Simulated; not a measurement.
# Ba2PdCrS4, a composed functional: a self-consistent calculation at fixed positions

Program: an electronic-structure code (development build), plane waves with its own PAW datasets. The cell is a crystal's, with a point defect. It was generated, and needn't be a real material.

## Input

Lengths are in Å, energies in eV and positions fractional. Keys for the starting density, mixing and convergence are left out.

```yaml
crystal:
  lattice:
    - [4.447167, -0.002548, 0.019131]
    - [-0.002867, 4.410271, 0.144157]
    - [0.042402, 0.283927, 9.806478]
  atoms:
    - { symbol: Ba, position: [0.259749, 0.756092, 0.314201] }
    - { symbol: Ba, position: [0.73628, 0.247849, 0.667686] }
    - { symbol: Pd, position: [0.760821, 0.247806, 0.090041] }
    - { symbol: Cr, position: [0.259121, 0.742248, 0.901754] }
    - { symbol: S, position: [0.743672, 0.744852, 0.042428] }
    - { symbol: S, position: [0.237095, 0.273427, 0.944022] }
    - { symbol: S, position: [0.76355, 0.219042, 0.348958] }
    - { symbol: S, position: [0.274913, 0.778646, 0.645751] }
kpoints:
  mp_grid: { grid: [4, 4, 2], shift: [0.5, 0.5, 0.5] }
magnetization:
  spin_polarized: false
scf:
  occupations: { method: fermi_dirac }
  lower_state_search: "off"
hamiltonian:
  pseudopotentials: { kind: paw }
  xc:
    exchange: { pbe: { weight: 1.0, kappa: 0.466, mu: 0.1776 } }
    correlation: pbe
total_charge: -2
basis:
  ecutwfc: 420
```

## Result

- Free energy: -25643.4158 eV per cell, -3205.4270 eV per atom (its zero depends on the PAW datasets)
- Energy extrapolated to zero smearing: -25643.3009 eV per cell
- Valence electrons: 78
- k-points at the start of the run: 16
- Spin: not polarised

Electrons near each atom are the smooth valence density's integral over a sphere (radii in Å: Ba 1.40, Pd 1.40, Cr 1.40, S 1.32). The spheres may overlap, only waves up to 11 Å⁻¹ are summed, and the values aren't ionic charges.

| Atom | Electrons |
|---|---|
| Ba 1 | 7.45 |
| Ba 2 | 7.48 |
| Pd 3 | 17.66 |
| Cr 4 | 13.63 |
| S 5 | 5.65 |
| S 6 | 5.61 |
| S 7 | 5.42 |
| S 8 | 5.41 |

Long-wave Fourier components of the smooth valence density, as its integral over the cell times exp(-iG·r), in electrons:

| h k l | d, Å | Re | Im |
|---|---|---|---|
| 0 0 1 | 9.792 | 21.6 | -1.56 |
| 0 0 2 | 4.896 | 7.34 | -2.84 |
| 1 0 0 | 4.447 | -0.67 | 3.26 |
| 0 1 0 | 4.404 | 0.81 | -3.15 |
| 0 1 1 | 4.112 | -10.3 | -3.07 |
| 1 0 1 | 4.062 | 14.1 | 0.85 |
| 1 0 -1 | 4.036 | -12.2 | 4.05 |
| 0 1 -1 | 3.927 | 6.47 | -1.49 |
| 0 1 2 | 3.379 | -18.9 | -3.05 |
| 1 0 2 | 3.306 | 25.3 | 2.61 |
| 1 0 -2 | 3.278 | -23.8 | 3.06 |
| 0 0 3 | 3.264 | 12.5 | -0.71 |
| 0 1 -2 | 3.178 | 16.4 | -1.39 |
| 1 -1 0 | 3.132 | -29.0 | 3.27 |

This state isn't known to be the ground state.
